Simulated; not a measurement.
# HgYb, PBE: a self-consistent calculation at fixed positions

Program: an electronic-structure code (development build), plane waves with its own PAW datasets. The cell matches entry 1523868 of the Crystallography Open Database, at 1.002 times its volume per atom.

## Input

Lengths are in Å, energies in eV and positions fractional. Keys for the starting density, mixing and convergence are left out.

```yaml
crystal:
  lattice:
    - [3.733725, 0.0, 0.0]
    - [0.0, 3.733725, 0.0]
    - [0.0, 0.0, 3.733725]
  atoms:
    - { symbol: Hg, position: [0.0, 0.0, 0.0] }
    - { symbol: Yb, position: [0.5, 0.5, 0.5] }
kpoints:
  mp_grid: { grid: [5, 5, 5], shift: [0.0, 0.0, 0.0] }
magnetization:
  spin_polarized: false
scf:
  occupations: { method: fermi_dirac }
  lower_state_search: "off"
hamiltonian:
  pseudopotentials: { kind: paw }
  xc: pbe
basis:
  ecutwfc: 420
```

## Result

- Free energy: -27609.6609 eV per cell, -13804.8305 eV per atom (its zero depends on the PAW datasets)
- Energy extrapolated to zero smearing: -27609.6095 eV per cell
- Valence electrons: 44
- k-points at the start of the run: 10
- Spin: not polarised

Electrons near each atom are the smooth valence density's integral over a sphere (radii in Å: Hg 1.40, Yb 1.40). The spheres may overlap, only waves up to 11 Å⁻¹ are summed, and the values aren't ionic charges.

| Atom | Electrons |
|---|---|
| Hg 1 | 18.66 |
| Yb 2 | 22.01 |

Long-wave Fourier components of the smooth valence density, as its integral over the cell times exp(-iG·r), in electrons:

| h k l | d, Å | Re | Im |
|---|---|---|---|
| 0 0 1 | 3.734 | -3.74 | 0.00 |
| 0 1 0 | 3.734 | -3.74 | 0.00 |
| 1 0 0 | 3.734 | -3.74 | 0.00 |
| 0 1 1 | 2.640 | 26.2 | 0.00 |
| 0 1 -1 | 2.640 | 26.2 | 0.00 |
| 1 0 1 | 2.640 | 26.2 | 0.00 |
| 1 0 -1 | 2.640 | 26.2 | 0.00 |
| 1 1 0 | 2.640 | 26.2 | 0.00 |
| 1 -1 0 | 2.640 | 26.2 | 0.00 |
| 1 1 1 | 2.156 | -4.35 | 0.00 |
| 1 1 -1 | 2.156 | -4.35 | 0.00 |
| 1 -1 1 | 2.156 | -4.35 | 0.00 |
| 1 -1 -1 | 2.156 | -4.35 | 0.00 |
| 0 0 2 | 1.867 | 17.9 | 0.00 |

This state isn't known to be the ground state.
